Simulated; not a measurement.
# C6Sc2Li6, LDA: a self-consistent calculation at fixed positions

Program: an electronic-structure code (development build), plane waves with its own PAW datasets. The cell is a known structure type with other elements put in, at an estimated volume. It was generated, and needn't be a real material.

## Input

Lengths are in Å, energies in eV and positions fractional. Keys for the starting density, mixing and convergence are left out.

```yaml
crystal:
  lattice:
    - [3.302071, 0.0, 0.0]
    - [-1.651036, 2.859682, 0.0]
    - [0.0, 0.0, 16.511341]
  atoms:
    - { symbol: C, position: [0.3333, 0.6667, 0.25] }
    - { symbol: C, position: [0.6666, 0.3333, 0.75] }
    - { symbol: C, position: [0.3333, 0.6667, 0.5876] }
    - { symbol: C, position: [0.6666, 0.3333, 0.0876] }
    - { symbol: C, position: [0.3333, 0.6667, 0.9124] }
    - { symbol: C, position: [0.6667, 0.3334, 0.4124] }
    - { symbol: Sc, position: [0.0, 0.0, 0.0] }
    - { symbol: Sc, position: [0.0, 0.0, 0.5] }
    - { symbol: Li, position: [0.3333, 0.6667, 0.1293] }
    - { symbol: Li, position: [0.6666, 0.3333, 0.6293] }
    - { symbol: Li, position: [0.3333, 0.6667, 0.3707] }
    - { symbol: Li, position: [0.6667, 0.3334, 0.8707] }
    - { symbol: Li, position: [0.3333, 0.6667, 0.75] }
    - { symbol: Li, position: [0.6666, 0.3333, 0.25] }
kpoints:
  mp_grid: { grid: [6, 6, 1], shift: [0.0, 0.0, 0.5] }
magnetization:
  spin_polarized: false
scf:
  occupations: { method: gaussian, width: 0.0207 }
  lower_state_search: "off"
hamiltonian:
  pseudopotentials: { kind: paw }
  xc: lda
basis:
  ecutwfc: 420
```

## Result

- Free energy: -6829.7618 eV per cell, -487.8401 eV per atom (its zero depends on the PAW datasets)
- Energy extrapolated to zero smearing: -6829.7591 eV per cell
- Valence electrons: 64
- k-points at the start of the run: 20
- Spin: not polarised

Electrons near each atom are the smooth valence density's integral over a sphere (radii in Å: C 1.06, Sc 1.40, Li 1.40). The spheres may overlap, only waves up to 11 Å⁻¹ are summed, and the values aren't ionic charges.

| Atom | Electrons |
|---|---|
| C 1 | 3.31 |
| C 2 | 3.31 |
| C 3 | 3.44 |
| C 4 | 3.44 |
| C 5 | 3.44 |
| C 6 | 3.44 |
| Sc 7 | 9.81 |
| Sc 8 | 9.81 |
| Li 9 | 3.77 |
| Li 10 | 3.78 |
| Li 11 | 3.78 |
| Li 12 | 3.77 |
| Li 13 | 3.74 |
| Li 14 | 3.74 |

Long-wave Fourier components of the smooth valence density, as its integral over the cell times exp(-iG·r), in electrons:

| h k l | d, Å | Re | Im |
|---|---|---|---|
| 0 0 2 | 8.256 | 13.3 | 0.00 |
| 0 0 4 | 4.128 | 10.1 | 0.00 |
| 0 1 0 | 2.860 | 0.18 | 0.00 |
| 1 -1 0 | 2.860 | 0.18 | 0.00 |
| 1 0 0 | 2.860 | 0.18 | 0.00 |
| 0 1 1 | 2.818 | 1.28 | 0.00 |
| 0 1 -1 | 2.818 | -1.28 | 0.00 |
| 1 -1 1 | 2.818 | 1.28 | 0.00 |
| 1 -1 -1 | 2.818 | -1.28 | 0.00 |
| 1 0 1 | 2.818 | -1.28 | 0.00 |
| 1 0 -1 | 2.818 | 1.28 | 0.00 |
| 0 0 6 | 2.752 | -3.13 | 0.00 |
| 0 1 2 | 2.702 | 13.6 | 0.00 |
| 0 1 -2 | 2.702 | 13.6 | 0.00 |

This state isn't known to be the ground state.
